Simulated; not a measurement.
# BO3, r2SCAN: a self-consistent calculation at fixed positions

Program: an electronic-structure code (development build), plane waves with its own PAW datasets. The system is an isolated atom, molecule or cluster in a periodic box.

## Input

Lengths are in Å, energies in eV and positions fractional. Keys for the starting density, mixing and convergence are left out.

```yaml
crystal:
  lattice:
    - [12.008777, 0.0, 0.0]
    - [0.0, 12.008777, 0.0]
    - [0.0, 0.0, 12.008777]
  atoms:
    - { symbol: B, position: [0.5, 0.5, 0.5] }
    - { symbol: O, position: [0.618648481, 0.5, 0.5] }
    - { symbol: O, position: [0.440675759, 0.602752599, 0.5] }
    - { symbol: O, position: [0.440675759, 0.397247401, 0.5] }
kpoints:
  mp_grid: { grid: [1, 1, 1], shift: [0.0, 0.0, 0.0] }
magnetization:
  spin_polarized: true
scf:
  occupations: { method: fermi_dirac }
hamiltonian:
  pseudopotentials: { kind: paw }
  xc: r2scan
basis:
  ecutwfc: 500
```

## Result

- Free energy: -1855.7999 eV per cell, -463.9500 eV per atom (its zero depends on the PAW datasets)
- Energy extrapolated to zero smearing: -1855.7995 eV per cell
- Valence electrons: 21
- k-points at the start of the run: 1 (the crystal's symmetry wasn't imposed)
- Spin: collinear
- Total spin moment of the cell: about 3.0 μB

Electrons near each atom are the smooth valence density's integral over a sphere (radii in Å: B 1.15, O 0.95). The spheres may overlap, only waves up to 11 Å⁻¹ are summed, and the values aren't ionic charges. The spin moments are the program's own, from other spheres that don't overlap.

| Atom | Electrons | Spin moment, μB |
|---|---|---|
| B 1 | 4.69 | -0.05 |
| O 2 | 5.48 | 0.66 |
| O 3 | 5.48 | 0.66 |
| O 4 | 5.48 | 0.66 |

Long-wave Fourier components of the smooth valence density, as its integral over the cell times exp(-iG·r), in electrons:

| h k l | d, Å | Re | Im |
|---|---|---|---|
| 0 0 1 | 12.009 | -20.4 | 0.00 |
| 0 1 0 | 12.009 | -18.0 | 0.00 |
| 1 0 0 | 12.009 | -18.0 | -0.31 |
| 0 1 1 | 8.492 | 17.5 | 0.00 |
| 0 1 -1 | 8.492 | 17.5 | 0.00 |
| 1 0 1 | 8.492 | 17.5 | 0.30 |
| 1 0 -1 | 8.492 | 17.5 | 0.30 |
| 1 1 0 | 8.492 | 15.3 | -0.59 |
| 1 -1 0 | 8.492 | 15.3 | -0.59 |
| 1 1 1 | 6.933 | -14.9 | 0.57 |
| 1 1 -1 | 6.933 | -14.9 | 0.57 |
| 1 -1 1 | 6.933 | -14.9 | 0.57 |
| 1 -1 -1 | 6.933 | -14.9 | 0.57 |
| 0 0 2 | 6.004 | 18.9 | 0.00 |

This state isn't known to be the ground state.
